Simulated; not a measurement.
# Rh4Lu2, a composed functional: a self-consistent calculation at fixed positions

Program: an electronic-structure code (development build), plane waves with its own PAW datasets. The cell is a crystal's, with a point defect. It was generated, and needn't be a real material.

## Input

Lengths are in Å, energies in eV and positions fractional. Keys for the starting density, mixing and convergence are left out.

```yaml
crystal:
  lattice:
    - [-0.095624, 3.800371, 3.865273]
    - [3.756718, -0.030814, 3.800464]
    - [3.743002, 3.721846, -0.017098]
  atoms:
    - { symbol: Rh, position: [0.961725, 0.010086, 0.046075] }
    - { symbol: Lu, position: [0.307238, 0.205782, 0.224186] }
    - { symbol: Rh, position: [0.634827, 0.63701, 0.607768] }
    - { symbol: Rh, position: [0.167824, 0.605993, 0.605751] }
    - { symbol: Rh, position: [0.623417, 0.595972, 0.145727] }
    - { symbol: Lu, position: [0.611364, 0.117413, 0.596211] }
kpoints:
  mp_grid: { grid: [4, 4, 4], shift: [0.0, 0.0, 0.0] }
magnetization:
  spin_polarized: false
scf:
  occupations: { method: fermi_dirac }
  lower_state_search: "off"
hamiltonian:
  pseudopotentials: { kind: paw }
  xc: { exchange: r2scan, correlation: pbesol }
basis:
  ecutwfc: 500
```

## Result

- Free energy: -55204.9260 eV per cell, -9200.8210 eV per atom (its zero depends on the PAW datasets)
- Energy extrapolated to zero smearing: -55204.8234 eV per cell
- Valence electrons: 118
- k-points at the start of the run: 36
- Spin: not polarised

Electrons near each atom are the smooth valence density's integral over a sphere (radii in Å: Rh 1.40, Lu 1.40). The spheres may overlap, only waves up to 11 Å⁻¹ are summed, and the values aren't ionic charges.

| Atom | Electrons |
|---|---|
| Rh 1 | 16.03 |
| Lu 2 | 22.88 |
| Rh 3 | 16.42 |
| Rh 4 | 16.38 |
| Rh 5 | 16.45 |
| Lu 6 | 23.44 |

Long-wave Fourier components of the smooth valence density, as the integral over the cell of the density times exp(-iG·r), in electrons:

| h k l | d, Å | Re | Im |
|---|---|---|---|
| 1 0 0 | 4.486 | -21.9 | 5.28 |
| 0 1 0 | 4.386 | 3.63 | -7.90 |
| 0 0 1 | 4.363 | -13.5 | -6.29 |
| 1 1 1 | 4.338 | -6.35 | -9.62 |
| 1 1 0 | 3.841 | -6.77 | 10.7 |
| 0 1 1 | 3.796 | -7.22 | -6.08 |
| 1 0 1 | 3.775 | 2.91 | -3.09 |
| 1 0 -1 | 2.729 | 29.5 | -3.92 |
| 1 -1 0 | 2.716 | 16.5 | -4.97 |
| 2 1 1 | 2.709 | 30.7 | 7.64 |
| 0 1 -1 | 2.676 | 19.4 | 1.35 |
| 1 2 1 | 2.672 | 18.8 | 2.47 |
| 1 1 2 | 2.639 | 28.4 | 8.43 |
| 2 1 0 | 2.338 | 25.2 | 18.7 |

This state isn't known to be the ground state.
